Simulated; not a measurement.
# Mn4Sn2In2Cl4, PBE: a self-consistent calculation at fixed positions

Program: an electronic-structure code (development build), plane waves with its own PAW datasets. The cell is a stack of two films. It was generated, and needn't be a real material.

## Input

Lengths are in Å, energies in eV and positions fractional. Keys for the starting density, mixing and convergence are left out.

```yaml
crystal:
  lattice:
    - [5.650731, -0.015302, -0.014416]
    - [0.018148, -6.733804, -0.016284]
    - [-0.016064, 0.015301, 6.32433]
  atoms:
    - { symbol: Mn, position: [0.657204, 0.446775, 0.168561] }
    - { symbol: Mn, position: [0.141475, 0.794696, 0.17325] }
    - { symbol: Mn, position: [0.861795, 0.131896, 0.174179] }
    - { symbol: Mn, position: [0.386193, 0.124646, 0.169267] }
    - { symbol: Sn, position: [0.110811, 0.436741, 0.174936] }
    - { symbol: Sn, position: [0.659627, 0.786312, 0.201041] }
    - { symbol: In, position: [0.921471, 0.679703, 0.836074] }
    - { symbol: In, position: [0.478767, 0.202167, 0.539651] }
    - { symbol: Cl, position: [0.275993, 0.981707, 0.86632] }
    - { symbol: Cl, position: [0.806134, 0.872293, 0.508531] }
    - { symbol: Cl, position: [0.66803, 0.390042, 0.852251] }
    - { symbol: Cl, position: [0.12715, 0.431068, 0.526026] }
kpoints:
  mp_grid: { grid: [3, 3, 3], shift: [0.5, 0.5, 0.5] }
magnetization:
  spin_polarized: false
scf:
  occupations: { method: fermi_dirac }
  lower_state_search: "off"
hamiltonian:
  pseudopotentials: { kind: paw }
  xc: pbe
basis:
  ecutwfc: 420
```

## Result

- Free energy: -43148.7889 eV per cell, -3595.7324 eV per atom (its zero depends on the PAW datasets)
- Energy extrapolated to zero smearing: -43148.4837 eV per cell
- Valence electrons: 142
- k-points at the start of the run: 14
- Spin: not polarised

Electrons near each atom are the smooth valence density's integral over a sphere (radii in Å: Mn 1.40, Sn 1.40, In 1.40, Cl 1.28). The spheres may overlap, only waves up to 11 Å⁻¹ are summed, and the values aren't ionic charges.

| Atom | Electrons |
|---|---|
| Mn 1 | 15.17 |
| Mn 2 | 14.57 |
| Mn 3 | 14.47 |
| Mn 4 | 14.73 |
| Sn 5 | 12.78 |
| Sn 6 | 12.81 |
| In 7 | 11.61 |
| In 8 | 11.52 |
| Cl 9 | 6.31 |
| Cl 10 | 6.43 |
| Cl 11 | 6.51 |
| Cl 12 | 6.42 |

Long-wave Fourier components of the smooth valence density, as its integral over the cell times exp(-iG·r), in electrons:

| h k l | d, Å | Re | Im |
|---|---|---|---|
| 0 1 0 | 6.734 | -0.09 | -5.95 |
| 0 0 1 | 6.324 | 25.8 | -47.8 |
| 1 0 0 | 5.651 | 3.29 | 8.78 |
| 0 1 -1 | 4.621 | 3.02 | 11.5 |
| 0 1 1 | 4.599 | -8.49 | 2.69 |
| 1 1 0 | 4.340 | -12.9 | 12.2 |
| 1 -1 0 | 4.317 | -4.48 | -27.7 |
| 1 0 -1 | 4.224 | 6.64 | 1.02 |
| 1 0 1 | 4.203 | 9.01 | 3.84 |
| 1 1 -1 | 3.590 | 14.3 | -8.80 |
| 1 -1 -1 | 3.567 | -15.6 | -13.0 |
| 1 1 1 | 3.567 | 6.43 | -19.9 |
| 1 -1 1 | 3.564 | 6.00 | -10.0 |
| 0 2 0 | 3.367 | -8.26 | 1.63 |

This state isn't known to be the ground state.
